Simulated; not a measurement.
# MgAlF5S, B3LYP: a self-consistent calculation at fixed positions

Program: an electronic-structure code (development build), plane waves with its own PAW datasets. The cell is a crystal's, with a point defect. It was generated, and needn't be a real material.

## Input

Lengths are in Å, energies in eV and positions fractional. Keys for the starting density, mixing and convergence are left out.

```yaml
crystal:
  lattice:
    - [0.040191, 0.02787, 3.763068]
    - [3.83927, -3.389374, 1.898674]
    - [3.713226, 3.287466, -1.816228]
  atoms:
    - { symbol: Mg, position: [0.05857, 0.999373, 0.0252] }
    - { symbol: Al, position: [0.967259, 0.503592, 0.471006] }
    - { symbol: F, position: [0.999982, 0.738207, 0.749907] }
    - { symbol: F, position: [0.98634, 0.294193, 0.260285] }
    - { symbol: F, position: [0.433189, 0.519322, 0.500676] }
    - { symbol: F, position: [0.720656, 0.788144, 0.195211] }
    - { symbol: F, position: [0.315652, 0.240442, 0.804441] }
    - { symbol: S, position: [0.193612, 0.902435, 0.588563] }
kpoints:
  mp_grid: { grid: [3, 2, 2], shift: [0, 0, 0] }
magnetization:
  spin_polarized: false
scf:
  occupations: { method: fermi_dirac, width: 0.143 }
hamiltonian:
  pseudopotentials: { kind: paw }
  xc: b3lyp
total_charge: -1
basis:
  ecutwfc: 420
```

## Result

The hybrid ran on the mesh above. Its free energy and density were then corrected to a 5×4×4 mesh, by adding the change that a BLYP run showed between the two meshes.

- Free energy: -7423.4950 eV per cell, -927.9369 eV per atom (its zero depends on the PAW datasets)
- Valence electrons: 55
- k-points at the start of the run: 8
- Spin: not polarised

Electrons near each atom are the smooth valence density's integral over a sphere (radii in Å: Mg 1.40, Al 1.40, F 0.96, S 1.32). The spheres may overlap, only waves up to 11 Å⁻¹ are summed, and the values aren't ionic charges.

| Atom | Electrons |
|---|---|
| Mg 1 | 9.13 |
| Al 2 | 4.69 |
| F 3 | 6.92 |
| F 4 | 6.91 |
| F 5 | 6.90 |
| F 6 | 6.81 |
| F 7 | 6.78 |
| S 8 | 6.04 |

Long-wave Fourier components of the smooth valence density, as its integral over the cell times exp(-iG·r), in electrons:

| h k l | d, Å | Re | Im |
|---|---|---|---|
| 0 1 0 | 5.079 | 4.13 | 3.45 |
| 0 0 1 | 4.947 | 0.46 | 0.89 |
| 0 1 1 | 3.775 | 10.8 | -1.35 |
| 1 1 0 | 3.397 | 1.69 | -0.61 |
| 0 1 -1 | 3.351 | 13.3 | -2.37 |
| 1 0 -1 | 3.338 | -3.02 | 4.13 |
| 1 0 0 | 3.302 | 11.2 | -6.90 |
| 1 1 -1 | 3.260 | 8.09 | -2.90 |
| 0 2 0 | 2.540 | -6.17 | 4.42 |
| 1 2 0 | 2.507 | -5.65 | -1.91 |
| 1 1 1 | 2.493 | -13.9 | -1.24 |
| 1 -1 -1 | 2.478 | -8.44 | -4.07 |
| 0 0 2 | 2.474 | -5.44 | -2.73 |
| 1 0 -2 | 2.429 | -9.51 | -3.20 |

This state isn't known to be the ground state.
